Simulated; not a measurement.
# FBi, B3LYP: a self-consistent calculation at fixed positions

Program: an electronic-structure code (development build), plane waves with its own PAW datasets. The system is an isolated atom, molecule or cluster in a periodic box.

## Input

Lengths are in Å, energies in eV and positions fractional. Keys for the starting density, mixing and convergence are left out.

```yaml
crystal:
  lattice:
    - [10.523634, 0.0, 0.0]
    - [0.0, 9.990164, 0.0]
    - [0.0, 0.0, 9.763464]
  atoms:
    - { symbol: F, position: [0.559992685, 0.55218761, 0.530065502], spin: 1.0 }
    - { symbol: Bi, position: [0.440007315, 0.44781239, 0.469934498], spin: 1.0 }
kpoints:
  mp_grid: { grid: [1, 1, 1], shift: [0, 0, 0] }
magnetization:
  spin_polarized: true
scf:
  occupations: { method: fermi_dirac }
hamiltonian:
  pseudopotentials: { kind: paw }
  xc: b3lyp
basis:
  ecutwfc: 420
```

## Result

- Free energy: -13219.4970 eV per cell, -6609.7485 eV per atom (its zero depends on the PAW datasets)
- Energy extrapolated to zero smearing: -13219.4970 eV per cell
- Valence electrons: 22
- k-points at the start of the run: 1
- Spin: collinear
- Total spin moment of the cell: about 2.0 μB

Electrons near each atom are the smooth valence density's integral over a sphere (radii in Å: F 0.96, Bi 1.40). The spheres may overlap, only waves up to 11 Å⁻¹ are summed, and the values aren't ionic charges. The spin moments are the program's own, from other spheres that don't overlap.

| Atom | Electrons | Spin moment, μB |
|---|---|---|
| F 1 | 6.91 | 0.11 |
| Bi 2 | 13.34 | 0.05 |

Long-wave Fourier components of the smooth valence density, as its integral over the cell times exp(-iG·r), in electrons:

| h k l | d, Å | Re | Im |
|---|---|---|---|
| 1 0 0 | 10.524 | -19.5 | -2.56 |
| 0 1 0 | 9.990 | -19.7 | -2.21 |
| 0 0 1 | 9.764 | -20.4 | -1.27 |
| 1 1 0 | 7.245 | 15.1 | 4.09 |
| 1 -1 0 | 7.245 | 19.8 | 0.30 |
| 1 0 1 | 7.157 | 16.7 | 3.33 |
| 1 0 -1 | 7.157 | 19.4 | 1.14 |
| 0 1 1 | 6.983 | 17.1 | 3.03 |
| 0 1 -1 | 6.983 | 19.5 | 0.83 |
| 1 1 1 | 5.818 | -11.7 | -4.44 |
| 1 1 -1 | 5.818 | -16.4 | -2.73 |
| 1 -1 1 | 5.818 | -18.3 | -1.29 |
| 1 -1 -1 | 5.818 | -18.6 | 0.76 |
| 2 0 0 | 5.262 | 13.3 | 3.57 |

This state isn't known to be the ground state.
